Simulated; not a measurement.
# F6NaMnCs2, r2SCAN +U: a self-consistent calculation at fixed positions

Program: an electronic-structure code (development build), plane waves with its own PAW datasets. The cell is strained, with displaced atoms. It was generated, and needn't be a real material.

## Input

Lengths are in Å, energies in eV and positions fractional. Keys for the starting density, mixing and convergence are left out.

```yaml
crystal:
  lattice:
    - [0.051228, 4.401628, 4.461787]
    - [4.415984, 0.043832, 4.469183]
    - [4.410106, 4.403145, 0.04971]
  atoms:
    - { symbol: F, position: [0.778498, 0.219045, 0.211505], spin: 0.6 }
    - { symbol: F, position: [0.217666, 0.779834, 0.22189], spin: 0.6 }
    - { symbol: F, position: [0.206484, 0.782836, 0.799504], spin: 0.6 }
    - { symbol: F, position: [0.779592, 0.207415, 0.784681], spin: 0.6 }
    - { symbol: F, position: [0.217239, 0.19568, 0.796285], spin: 0.6 }
    - { symbol: F, position: [0.773576, 0.781401, 0.209674], spin: 0.6 }
    - { symbol: Na, position: [0.516431, 0.492433, 0.505296], spin: 0.6 }
    - { symbol: Mn, position: [0.997912, 0.004303, 0.014467], spin: -3.0 }
    - { symbol: Cs, position: [0.262395, 0.24004, 0.253007], spin: 0.6 }
    - { symbol: Cs, position: [0.747095, 0.749545, 0.755197], spin: 0.6 }
kpoints:
  mp_grid: { grid: [4, 4, 4], shift: [0.5, 0.5, 0.0] }
magnetization:
  spin_polarized: true
scf:
  occupations: { method: methfessel_paxton, width: 0.0108 }
  lower_state_search: "off"
hamiltonian:
  pseudopotentials: { kind: paw }
  xc: r2scan
  hubbard:
    projectors: all-electron-ortho-atomic
    sites: [{ species: Mn, l: d, u: 4.67, j: 0.46 }]
basis:
  ecutwfc: 500
```

## Result

- Free energy: -21633.7364 eV per cell, -2163.3736 eV per atom (its zero depends on the PAW datasets)
- Valence electrons: 84
- Spin: collinear
- Total spin moment of the cell: about -4.0 μB

Electrons near each atom are the smooth valence density's integral over a sphere (radii in Å: F 0.96, Na 1.40, Mn 1.40, Cs 1.40). The spheres may overlap, only waves up to 11 Å⁻¹ are summed, and the values aren't ionic charges. The spin moments are the program's own, from other spheres that don't overlap.

| Atom | Electrons | Spin moment, μB |
|---|---|---|
| F 1 | 6.78 | 0.00 |
| F 2 | 6.78 | -0.05 |
| F 3 | 6.74 | 0.02 |
| F 4 | 6.76 | -0.04 |
| F 5 | 6.79 | -0.05 |
| F 6 | 6.75 | -0.03 |
| Na 7 | 8.19 | 0.00 |
| Mn 8 | 15.50 | -3.24 |
| Cs 9 | 6.70 | 0.00 |
| Cs 10 | 6.70 | 0.00 |

Eigenvalues of the Hubbard occupation matrices (spin up; spin down):

- Mn 8 3d: 0.06 0.06 0.07 0.14 0.20; 0.31 0.99 0.99 0.99 1.00

Long-wave Fourier components of the smooth valence density, as its integral over the cell times exp(-iG·r), in electrons:

| h k l | d, Å | Re | Im |
|---|---|---|---|
| 1 1 1 | 5.139 | 12.6 | -0.27 |
| 0 1 0 | 5.071 | 14.2 | -0.29 |
| 0 0 1 | 5.063 | 14.5 | -1.10 |
| 1 0 0 | 5.060 | 12.1 | 1.22 |
| 1 1 0 | 4.440 | 23.1 | -0.64 |
| 0 1 1 | 4.387 | 23.3 | 0.02 |
| 1 0 1 | 4.380 | 22.6 | -0.95 |
| 1 2 1 | 3.141 | 14.6 | -2.40 |
| 2 1 1 | 3.133 | 13.4 | -3.56 |
| 1 1 2 | 3.116 | 14.2 | -2.23 |
| 0 1 -1 | 3.104 | 14.6 | 0.38 |
| 1 0 -1 | 3.101 | 14.6 | -0.40 |
| 1 -1 0 | 3.084 | 13.9 | -1.70 |
| 2 2 1 | 2.690 | 0.68 | -1.09 |

This state isn't known to be the ground state.
